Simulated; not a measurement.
# Au2F10Cu2C, PBE: a self-consistent calculation at fixed positions

Program: an electronic-structure code (development build), plane waves with its own PAW datasets. The cell is a crystal's, with a point defect. It was generated, and needn't be a real material.

## Input

Lengths are in Å, energies in eV and positions fractional. Keys for the starting density, mixing and convergence are left out.

```yaml
crystal:
  lattice:
    - [5.547054, -0.071613, -0.013621]
    - [-0.592653, 3.891377, 3.486338]
    - [-0.528269, -6.183315, 3.5516]
  atoms:
    - { symbol: Au, position: [0.00421, 0.989043, 0.003645] }
    - { symbol: Au, position: [0.010045, 0.534181, 0.502422] }
    - { symbol: F, position: [0.120484, 0.555657, 0.265396] }
    - { symbol: F, position: [0.134142, 0.993949, 0.782482] }
    - { symbol: F, position: [0.852086, 0.968304, 0.23553] }
    - { symbol: F, position: [0.813012, 0.460886, 0.707502] }
    - { symbol: F, position: [0.513978, 0.514527, 0.006326] }
    - { symbol: F, position: [0.497672, 0.019054, 0.490983] }
    - { symbol: F, position: [0.690175, 0.498561, 0.364811] }
    - { symbol: F, position: [0.661241, 0.990693, 0.86806] }
    - { symbol: F, position: [0.289075, 0.982324, 0.131152] }
    - { symbol: F, position: [0.294366, 0.4923, 0.618565] }
    - { symbol: Cu, position: [0.476241, 0.687764, 0.227458] }
    - { symbol: Cu, position: [0.488811, 0.225616, 0.767955] }
    - { symbol: C, position: [0.082346, 0.446395, 0.964001] }
kpoints:
  mp_grid: { grid: [4, 4, 3], shift: [0.0, 0.0, 0.0] }
magnetization:
  spin_polarized: false
scf:
  occupations: { method: fermi_dirac }
  lower_state_search: "off"
hamiltonian:
  pseudopotentials: { kind: paw }
  xc: pbe
basis:
  ecutwfc: 420
```

## Result

- Free energy: -47862.6521 eV per cell, -3190.8435 eV per atom (its zero depends on the PAW datasets)
- Energy extrapolated to zero smearing: -47862.5276 eV per cell
- Valence electrons: 150
- k-points at the start of the run: 26
- Spin: not polarised

Electrons near each atom are the smooth valence density's integral over a sphere (radii in Å: Au 1.40, F 0.96, Cu 1.40, C 1.06). The spheres may overlap, only waves up to 11 Å⁻¹ are summed, and the values aren't ionic charges.

| Atom | Electrons |
|---|---|
| Au 1 | 18.72 |
| Au 2 | 18.56 |
| F 3 | 6.75 |
| F 4 | 6.82 |
| F 5 | 6.68 |
| F 6 | 6.66 |
| F 7 | 6.87 |
| F 8 | 6.66 |
| F 9 | 6.72 |
| F 10 | 6.68 |
| F 11 | 6.80 |
| F 12 | 6.77 |
| Cu 13 | 19.46 |
| Cu 14 | 18.68 |
| C 15 | 2.93 |

Long-wave Fourier components of the smooth valence density, as its integral over the cell times exp(-iG·r), in electrons:

| h k l | d, Å | Re | Im |
|---|---|---|---|
| 0 0 1 | 6.776 | 6.96 | -0.73 |
| 1 0 0 | 5.473 | -6.36 | -5.25 |
| 0 1 0 | 4.955 | -5.88 | 4.92 |
| 0 1 -1 | 4.776 | -1.43 | -8.07 |
| 1 0 -1 | 4.500 | -0.91 | -0.46 |
| 1 0 1 | 4.051 | -3.08 | -3.92 |
| 1 -1 0 | 3.984 | -0.90 | -5.96 |
| 1 -1 1 | 3.729 | 63.1 | -1.79 |
| 0 1 1 | 3.510 | 64.4 | 7.60 |
| 1 1 -1 | 3.481 | 55.0 | 6.49 |
| 1 1 0 | 3.426 | 4.90 | 5.63 |
| 0 0 2 | 3.388 | -13.0 | -1.15 |
| 0 1 -2 | 3.324 | -6.82 | -3.48 |
| 1 -1 -1 | 3.200 | 2.93 | 8.33 |

This state isn't known to be the ground state.
